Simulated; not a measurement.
# Ca4H8, PBE: a self-consistent calculation at fixed positions

Program: an electronic-structure code (development build), plane waves with its own PAW datasets. The cell is strained, with displaced atoms. It was generated, and needn't be a real material.

## Input

Lengths are in Å, energies in eV and positions fractional. Keys for the starting density, mixing and convergence are left out.

```yaml
crystal:
  lattice:
    - [6.032522, 0.036492, 0.021632]
    - [0.021901, 3.571969, -0.002856]
    - [0.024558, -0.005403, 6.782236]
  atoms:
    - { symbol: Ca, position: [0.261271, 0.253344, 0.894012] }
    - { symbol: Ca, position: [0.233201, 0.760563, 0.388604] }
    - { symbol: Ca, position: [0.766247, 0.259491, 0.605702] }
    - { symbol: Ca, position: [0.737868, 0.753671, 0.110632] }
    - { symbol: H, position: [0.638064, 0.263656, 0.964491] }
    - { symbol: H, position: [0.876512, 0.748311, 0.466138] }
    - { symbol: H, position: [0.11841, 0.25937, 0.545413] }
    - { symbol: H, position: [0.362773, 0.749581, 0.039159] }
    - { symbol: H, position: [0.978015, 0.247239, 0.156539] }
    - { symbol: H, position: [0.510542, 0.750429, 0.657008] }
    - { symbol: H, position: [0.474628, 0.258936, 0.342005] }
    - { symbol: H, position: [0.020789, 0.754153, 0.839641] }
kpoints:
  mp_grid: { grid: [3, 5, 3], shift: [0.0, 0.0, 0.5] }
magnetization:
  spin_polarized: false
scf:
  occupations: { method: fermi_dirac }
  lower_state_search: "off"
hamiltonian:
  pseudopotentials: { kind: paw }
  xc: pbe
basis:
  ecutwfc: 420
```

## Result

- Free energy: -7400.4274 eV per cell, -616.7023 eV per atom (its zero depends on the PAW datasets)
- Energy extrapolated to zero smearing: -7400.4274 eV per cell
- Valence electrons: 48
- k-points at the start of the run: 23
- Spin: not polarised

Electrons near each atom are the smooth valence density's integral over a sphere (radii in Å: Ca 1.40, H 0.66). The spheres may overlap, only waves up to 11 Å⁻¹ are summed, and the values aren't ionic charges.

| Atom | Electrons |
|---|---|
| Ca 1 | 8.48 |
| Ca 2 | 8.48 |
| Ca 3 | 8.50 |
| Ca 4 | 8.48 |
| H 5 | 0.69 |
| H 6 | 0.69 |
| H 7 | 0.69 |
| H 8 | 0.69 |
| H 9 | 0.64 |
| H 10 | 0.63 |
| H 11 | 0.63 |
| H 12 | 0.63 |

Long-wave Fourier components of the smooth valence density, as the integral over the cell of the density times exp(-iG·r), in electrons:

| h k l | d, Å | Re | Im |
|---|---|---|---|
| 0 0 1 | 6.782 | 0.01 | -0.36 |
| 1 0 0 | 6.032 | 0.65 | -0.07 |
| 1 0 1 | 4.524 | -2.55 | -0.19 |
| 1 0 -1 | 4.491 | -2.59 | -0.35 |
| 0 1 0 | 3.572 | -0.09 | 0.00 |
| 0 0 2 | 3.391 | 7.00 | -0.16 |
| 0 1 -1 | 3.163 | -12.8 | 0.60 |
| 0 1 1 | 3.158 | 12.8 | -0.62 |
| 1 1 0 | 3.090 | 0.20 | -0.53 |
| 1 -1 0 | 3.057 | -0.02 | -0.44 |
| 2 0 0 | 3.016 | -19.3 | 0.06 |
| 1 0 2 | 2.965 | 21.2 | 0.19 |
| 1 0 -2 | 2.947 | -20.8 | 0.16 |
| 1 1 1 | 2.814 | -13.7 | 0.53 |

This state isn't known to be the ground state.
